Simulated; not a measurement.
# S4Y2Na2, r2SCAN: a self-consistent calculation at fixed positions

Program: an electronic-structure code (development build), plane waves with its own PAW datasets. The cell is a known structure type with other elements put in, at an estimated volume. It was generated, and needn't be a real material.

## Input

Lengths are in Å, energies in eV and positions fractional. Keys for the starting density, mixing and convergence are left out.

```yaml
crystal:
  lattice:
    - [1.737503, 3.009442, 0.0]
    - [-1.737503, 3.009442, 0.0]
    - [0.0, 0.0, 14.990221]
  atoms:
    - { symbol: S, position: [0.3333, 0.3334, 0.142] }
    - { symbol: S, position: [0.6666, 0.6667, 0.642] }
    - { symbol: S, position: [0.3333, 0.3334, 0.358] }
    - { symbol: S, position: [0.6667, 0.6667, 0.858] }
    - { symbol: "Y", position: [0.0, 0.0, 0.25] }
    - { symbol: "Y", position: [0.0, 0.0, 0.75] }
    - { symbol: Na, position: [0.0, 0.0, 0.0] }
    - { symbol: Na, position: [0.0, 0.0, 0.5] }
kpoints:
  mp_grid: { grid: [6, 6, 2], shift: [0.0, 0.0, 0.5] }
magnetization:
  spin_polarized: false
scf:
  occupations: { method: fermi_dirac }
  lower_state_search: "off"
hamiltonian:
  pseudopotentials: { kind: paw }
  xc: r2scan
basis:
  ecutwfc: 500
```

## Result

- Free energy: -14333.3806 eV per cell, -1791.6726 eV per atom (its zero depends on the PAW datasets)
- Energy extrapolated to zero smearing: -14333.3805 eV per cell
- Valence electrons: 64
- k-points at the start of the run: 21
- Spin: not polarised

Electrons near each atom are the smooth valence density's integral over a sphere (radii in Å: S 1.32, Y 1.40, Na 1.40). The spheres may overlap, only waves up to 11 Å⁻¹ are summed, and the values aren't ionic charges.

| Atom | Electrons |
|---|---|
| S 1 | 5.57 |
| S 2 | 5.57 |
| S 3 | 5.57 |
| S 4 | 5.57 |
| Y 5 | 9.22 |
| Y 6 | 9.22 |
| Na 7 | 8.26 |
| Na 8 | 8.26 |

Long-wave Fourier components of the smooth valence density, as the integral over the cell of the density times exp(-iG·r), in electrons:

| h k l | d, Å | Re | Im |
|---|---|---|---|
| 0 0 2 | 7.495 | -6.77 | 0.00 |
| 0 0 4 | 3.748 | 13.8 | 0.00 |
| 0 1 0 | 3.009 | 18.5 | 0.00 |
| 1 0 0 | 3.009 | 18.6 | 0.00 |
| 1 1 0 | 3.009 | 18.6 | 0.00 |
| 0 1 1 | 2.951 | -7.27 | 0.00 |
| 0 1 -1 | 2.951 | 7.27 | 0.00 |
| 1 0 1 | 2.951 | -7.27 | 0.00 |
| 1 0 -1 | 2.951 | 7.27 | 0.00 |
| 1 1 1 | 2.951 | 7.27 | 0.00 |
| 1 1 -1 | 2.951 | -7.27 | 0.00 |
| 0 1 2 | 2.793 | 4.20 | 0.00 |
| 0 1 -2 | 2.793 | 4.20 | 0.00 |
| 1 0 2 | 2.793 | 4.20 | 0.00 |

This state isn't known to be the ground state.
